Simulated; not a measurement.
# Mg2F4, r2SCAN: a self-consistent calculation at fixed positions

Program: an electronic-structure code (development build), plane waves with its own PAW datasets. The cell matches entry 9007534 of the Crystallography Open Database, at 1.024 times its volume per atom.

## Input

Lengths are in Å, energies in eV and positions fractional. Keys for the starting density, mixing and convergence are left out.

```yaml
crystal:
  lattice:
    - [4.65787284, 0.0, 0.0]
    - [0.0, 4.65787284, 0.0]
    - [0.0, 0.0, 3.03976775]
  atoms:
    - { symbol: Mg, position: [0.0, 0.0, 0.0] }
    - { symbol: Mg, position: [0.5, 0.5, 0.5] }
    - { symbol: F, position: [0.3028, 0.3028, 0.0] }
    - { symbol: F, position: [0.1972, 0.8028, 0.5] }
    - { symbol: F, position: [0.6972, 0.6972, 0.0] }
    - { symbol: F, position: [0.8028, 0.1972, 0.5] }
kpoints:
  mp_grid: { grid: [4, 4, 6], shift: [0.0, 0.0, 0.0] }
magnetization:
  spin_polarized: false
scf:
  occupations: { method: fermi_dirac }
  lower_state_search: "off"
hamiltonian:
  pseudopotentials: { kind: paw }
  xc: r2scan
basis:
  ecutwfc: 500
```

## Result

- Free energy: -7103.2416 eV per cell, -1183.8736 eV per atom (its zero depends on the PAW datasets)
- Energy extrapolated to zero smearing: -7103.2416 eV per cell
- Valence electrons: 48
- k-points at the start of the run: 24
- Spin: not polarised

Electrons near each atom are the smooth valence density's integral over a sphere (radii in Å: Mg 1.40, F 0.96). The spheres may overlap, only waves up to 11 Å⁻¹ are summed, and the values aren't ionic charges.

| Atom | Electrons |
|---|---|
| Mg 1 | 9.81 |
| Mg 2 | 9.81 |
| F 3 | 6.80 |
| F 4 | 6.80 |
| F 5 | 6.80 |
| F 6 | 6.80 |

Long-wave Fourier components of the smooth valence density, as its integral over the cell times exp(-iG·r), in electrons:

| h k l | d, Å | Re | Im |
|---|---|---|---|
| 1 1 0 | 3.294 | 17.1 | 0.00 |
| 1 -1 0 | 3.294 | 17.1 | 0.00 |
| 0 1 1 | 2.546 | 6.63 | 0.00 |
| 0 1 -1 | 2.546 | 6.63 | 0.00 |
| 1 0 1 | 2.546 | 6.63 | 0.00 |
| 1 0 -1 | 2.546 | 6.63 | 0.00 |
| 0 2 0 | 2.329 | -2.05 | 0.00 |
| 2 0 0 | 2.329 | -2.05 | 0.00 |
| 1 1 1 | 2.234 | -16.1 | 0.00 |
| 1 1 -1 | 2.234 | -16.1 | 0.00 |
| 1 -1 1 | 2.234 | 16.1 | 0.00 |
| 1 -1 -1 | 2.234 | 16.1 | 0.00 |
| 1 2 0 | 2.083 | 9.82 | 0.00 |
| 1 -2 0 | 2.083 | -9.82 | 0.00 |

This state isn't known to be the ground state.
